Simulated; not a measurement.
# ScInAg2, r2SCAN: a self-consistent calculation at fixed positions

Program: an electronic-structure code (development build), plane waves with its own PAW datasets. The cell is a slab in vacuum. It was generated, and needn't be a real material.

## Input

Lengths are in Å, energies in eV and positions fractional. Keys for the starting density, mixing and convergence are left out.

```yaml
crystal:
  lattice:
    - [4.786148, 0.0, 0.0]
    - [2.360991, -4.139507, 0.0]
    - [0.0, 0.0, 14.044104]
  atoms:
    - { symbol: Sc, position: [0.566852, 0.581792, 0.034259] }
    - { symbol: In, position: [0.123909, 0.365321, 0.198609] }
    - { symbol: Ag, position: [0.485186, 0.51917, 0.273533] }
    - { symbol: Ag, position: [0.834982, 0.920909, 0.150143] }
kpoints:
  mp_grid: { grid: [4, 4, 1], shift: [0.0, 0.5, 0.0] }
magnetization:
  spin_polarized: false
scf:
  occupations: { method: gaussian, width: 0.0135 }
  lower_state_search: "off"
hamiltonian:
  pseudopotentials: { kind: paw }
  xc: r2scan
basis:
  ecutwfc: 500
```

## Result

- Free energy: -22956.5696 eV per cell, -5739.1424 eV per atom (its zero depends on the PAW datasets)
- Energy extrapolated to zero smearing: -22956.5696 eV per cell
- Valence electrons: 62
- k-points at the start of the run: 8
- Spin: not polarised

Electrons near each atom are the smooth valence density's integral over a sphere (radii in Å: Sc 1.40, In 1.40, Ag 1.40). The spheres may overlap, only waves up to 11 Å⁻¹ are summed, and the values aren't ionic charges.

| Atom | Electrons |
|---|---|
| Sc 1 | 9.15 |
| In 2 | 11.63 |
| Ag 3 | 18.04 |
| Ag 4 | 18.15 |

Long-wave Fourier components of the smooth valence density, as its integral over the cell times exp(-iG·r), in electrons:

| h k l | d, Å | Re | Im |
|---|---|---|---|
| 0 0 1 | 14.044 | 22.5 | -47.7 |
| 0 0 2 | 7.022 | -22.8 | -22.7 |
| 0 0 3 | 4.681 | -10.2 | 9.96 |
| 1 0 0 | 4.157 | -7.51 | 8.13 |
| 0 1 0 | 4.139 | -14.6 | 5.71 |
| 1 1 0 | 4.130 | 10.7 | 8.05 |
| 1 0 1 | 3.986 | 5.61 | 12.4 |
| 1 0 -1 | 3.986 | -1.46 | 4.91 |
| 0 1 1 | 3.971 | 3.28 | 16.6 |
| 0 1 -1 | 3.971 | -0.25 | -5.98 |
| 1 1 1 | 3.962 | 9.25 | -4.60 |
| 1 1 -1 | 3.962 | -10.2 | 10.1 |
| 1 0 2 | 3.578 | 10.1 | -6.87 |
| 1 0 -2 | 3.578 | -8.99 | 16.8 |

This state isn't known to be the ground state.
